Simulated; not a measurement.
# Pt20Na10, a composed functional: a self-consistent calculation at fixed positions

Program: an electronic-structure code (development build), plane waves with its own PAW datasets. The cell is a slab in vacuum. It was generated, and needn't be a real material.

## Input

Lengths are in Å, energies in eV and positions fractional. Keys for the starting density, mixing and convergence are left out.

```yaml
crystal:
  lattice:
    - [5.32151, 0.0, 0.0]
    - [2.65568, 4.537127, 0.0]
    - [0.0, 0.0, 35.70642886]
  atoms:
    - { symbol: Pt, position: [0.760084, 0.738275, 0.31051314] }
    - { symbol: Pt, position: [0.10178, 0.057695, 0.42243782] }
    - { symbol: Pt, position: [0.405641, 0.366945, 0.53595895] }
    - { symbol: Pt, position: [0.739442, 0.674929, 0.64775953] }
    - { symbol: Pt, position: [0.033272, 0.995365, 0.75983868] }
    - { symbol: Pt, position: [0.265894, 0.744815, 0.30770239] }
    - { symbol: Pt, position: [0.583427, 0.064308, 0.42237354] }
    - { symbol: Pt, position: [0.900544, 0.364512, 0.53573574] }
    - { symbol: Pt, position: [0.234852, 0.673041, 0.64849793] }
    - { symbol: Pt, position: [0.539048, 0.988051, 0.76106191] }
    - { symbol: Pt, position: [0.604307, 0.592014, 0.25211595] }
    - { symbol: Pt, position: [0.917325, 0.904201, 0.36590137] }
    - { symbol: Pt, position: [0.258376, 0.210124, 0.48005911] }
    - { symbol: Pt, position: [0.563546, 0.531178, 0.59082039] }
    - { symbol: Pt, position: [0.88195, 0.834945, 0.70477456] }
    - { symbol: Pt, position: [0.754394, 0.248526, 0.30793007] }
    - { symbol: Pt, position: [0.077652, 0.554474, 0.42390481] }
    - { symbol: Pt, position: [0.409317, 0.853852, 0.53358392] }
    - { symbol: Pt, position: [0.720402, 0.174676, 0.64744256] }
    - { symbol: Pt, position: [0.046828, 0.483517, 0.76194763] }
    - { symbol: Na, position: [0.266937, 0.266295, 0.26830812] }
    - { symbol: Na, position: [0.59037, 0.567236, 0.37909708] }
    - { symbol: Na, position: [0.898029, 0.898477, 0.4928566] }
    - { symbol: Na, position: [0.229245, 0.190765, 0.60693488] }
    - { symbol: Na, position: [0.528744, 0.509373, 0.71902296] }
    - { symbol: Na, position: [0.94975, 0.92688, 0.23805237] }
    - { symbol: Na, position: [0.245152, 0.238702, 0.3520244] }
    - { symbol: Na, position: [0.568672, 0.553307, 0.46506963] }
    - { symbol: Na, position: [0.895811, 0.853612, 0.57558358] }
    - { symbol: Na, position: [0.220432, 0.16432, 0.68992347] }
kpoints:
  mp_grid: { grid: [4, 4, 1], shift: [0.0, 0.5, 0.0] }
magnetization:
  spin_polarized: false
scf:
  occupations: { method: fermi_dirac }
  lower_state_search: "off"
hamiltonian:
  pseudopotentials: { kind: paw }
  xc:
    exchange: { pbe: { weight: 1.0, kappa: 1.279, mu: 0.1265 } }
    correlation: pbe
efield:
  axis: 3
  dipole_correction: true
basis:
  ecutwfc: 420
```

## Result

- Free energy: -262294.3425 eV per cell, -8743.1447 eV per atom (its zero depends on the PAW datasets)
- Energy extrapolated to zero smearing: -262294.1154 eV per cell
- Valence electrons: 450
- k-points at the start of the run: 8
- Spin: not polarised

Electrons near each atom are the smooth valence density's integral over a sphere (radii in Å: Pt 1.40, Na 1.40). The spheres may overlap, only waves up to 11 Å⁻¹ are summed, and the values aren't ionic charges.

| Atom | Electrons |
|---|---|
| Pt 1 | 17.27 |
| Pt 2 | 17.26 |
| Pt 3 | 17.34 |
| Pt 4 | 17.28 |
| Pt 5 | 17.07 |
| Pt 6 | 17.21 |
| Pt 7 | 17.23 |
| Pt 8 | 17.24 |
| Pt 9 | 17.20 |
| Pt 10 | 17.00 |
| Pt 11 | 17.11 |
| Pt 12 | 17.31 |
| Pt 13 | 17.45 |
| Pt 14 | 17.44 |
| Pt 15 | 17.37 |
| Pt 16 | 17.22 |
| Pt 17 | 17.21 |
| Pt 18 | 17.28 |
| Pt 19 | 17.20 |
| Pt 20 | 17.00 |
| Na 21 | 8.41 |
| Na 22 | 8.49 |
| Na 23 | 8.51 |
| Na 24 | 8.49 |
| Na 25 | 8.47 |
| Na 26 | 8.33 |
| Na 27 | 8.49 |
| Na 28 | 8.51 |
| Na 29 | 8.49 |
| Na 30 | 8.49 |

Long-wave Fourier components of the smooth valence density, as its integral over the cell times exp(-iG·r), in electrons:

| h k l | d, Å | Re | Im |
|---|---|---|---|
| 0 0 1 | 35.706 | -248 | 19.9 |
| 0 0 2 | 17.853 | -49.2 | 7.44 |
| 0 0 3 | 11.902 | 66.5 | -16.5 |
| 0 0 4 | 8.927 | 46.7 | -16.9 |
| 0 0 5 | 7.141 | -26.8 | 12.8 |
| 0 0 6 | 5.951 | -35.0 | 27.2 |
| 0 0 7 | 5.101 | 4.34 | -5.42 |
| 1 0 0 | 4.593 | 8.72 | 16.1 |
| 1 1 0 | 4.588 | 3.33 | 7.31 |
| 1 0 1 | 4.555 | 9.42 | 7.16 |
| 1 0 -1 | 4.555 | 1.01 | -4.28 |
| 1 1 1 | 4.551 | -11.8 | -17.1 |
| 1 1 -1 | 4.551 | 9.76 | 15.2 |
| 0 1 0 | 4.537 | 7.63 | 19.3 |

This state isn't known to be the ground state.
